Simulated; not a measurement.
# Rh3HfPd2B2Nd, revPBE: a self-consistent calculation at fixed positions

Program: an electronic-structure code (development build), plane waves with its own PAW datasets. The cell is a stack of two films. It was generated, and needn't be a real material.

## Input

Lengths are in Å, energies in eV and positions fractional. Keys for the starting density, mixing and convergence are left out.

```yaml
crystal:
  lattice:
    - [3.948586, -0.027534, 0.007511]
    - [-0.027534, 3.841092, -0.137813]
    - [0.016881, -0.30972, 8.185012]
  atoms:
    - { symbol: Rh, position: [0.736632, 0.160359, 0.1118] }
    - { symbol: Rh, position: [0.219392, 0.199288, 0.337527] }
    - { symbol: Rh, position: [0.71259, 0.664764, 0.33233] }
    - { symbol: Hf, position: [0.241914, 0.691666, 0.115283] }
    - { symbol: Pd, position: [0.744889, 0.300327, 0.514508] }
    - { symbol: Pd, position: [0.251666, 0.792063, 0.50208] }
    - { symbol: B, position: [0.79844, 0.787342, 0.904492] }
    - { symbol: B, position: [0.775695, 0.802187, 0.639735] }
    - { symbol: Nd, position: [0.264358, 0.277153, 0.768359] }
kpoints:
  mp_grid: { grid: [5, 5, 3], shift: [0.5, 0.5, 0.5] }
magnetization:
  spin_polarized: false
scf:
  occupations: { method: gaussian, width: 0.0197 }
  lower_state_search: "off"
hamiltonian:
  pseudopotentials: { kind: paw }
  xc: revpbe
basis:
  ecutwfc: 420
```

## Result

- Free energy: -56557.6850 eV per cell, -6284.1872 eV per atom (its zero depends on the PAW datasets)
- Energy extrapolated to zero smearing: -56557.6811 eV per cell
- Valence electrons: 133
- k-points at the start of the run: 38
- Spin: not polarised

Electrons near each atom are the smooth valence density's integral over a sphere (radii in Å: Rh 1.40, Hf 1.40, Pd 1.40, B 1.15, Nd 1.40). The spheres may overlap, only waves up to 11 Å⁻¹ are summed, and the values aren't ionic charges.

| Atom | Electrons |
|---|---|
| Rh 1 | 16.60 |
| Rh 2 | 17.20 |
| Rh 3 | 17.27 |
| Hf 4 | 24.31 |
| Pd 5 | 18.34 |
| Pd 6 | 18.34 |
| B 7 | 2.59 |
| B 8 | 2.86 |
| Nd 9 | 11.65 |

Long-wave Fourier components of the smooth valence density, as its integral over the cell times exp(-iG·r), in electrons:

| h k l | d, Å | Re | Im |
|---|---|---|---|
| 0 0 1 | 8.169 | -17.5 | -36.1 |
| 0 0 2 | 4.084 | 11.4 | -11.4 |
| 1 0 0 | 3.948 | -1.06 | -12.5 |
| 0 1 0 | 3.833 | -3.91 | 2.16 |
| 0 1 -1 | 3.572 | -9.73 | 4.20 |
| 1 0 1 | 3.559 | 0.64 | -5.01 |
| 1 0 -1 | 3.550 | 1.14 | -5.55 |
| 0 1 1 | 3.376 | 12.0 | 7.09 |
| 0 1 -2 | 2.904 | -5.97 | 7.88 |
| 1 0 2 | 2.843 | -2.50 | 4.88 |
| 1 0 -2 | 2.834 | 3.46 | 5.23 |
| 1 -1 0 | 2.769 | -17.6 | -0.44 |
| 1 1 0 | 2.731 | 20.2 | -2.50 |
| 0 0 3 | 2.723 | -16.7 | -22.6 |

This state isn't known to be the ground state.
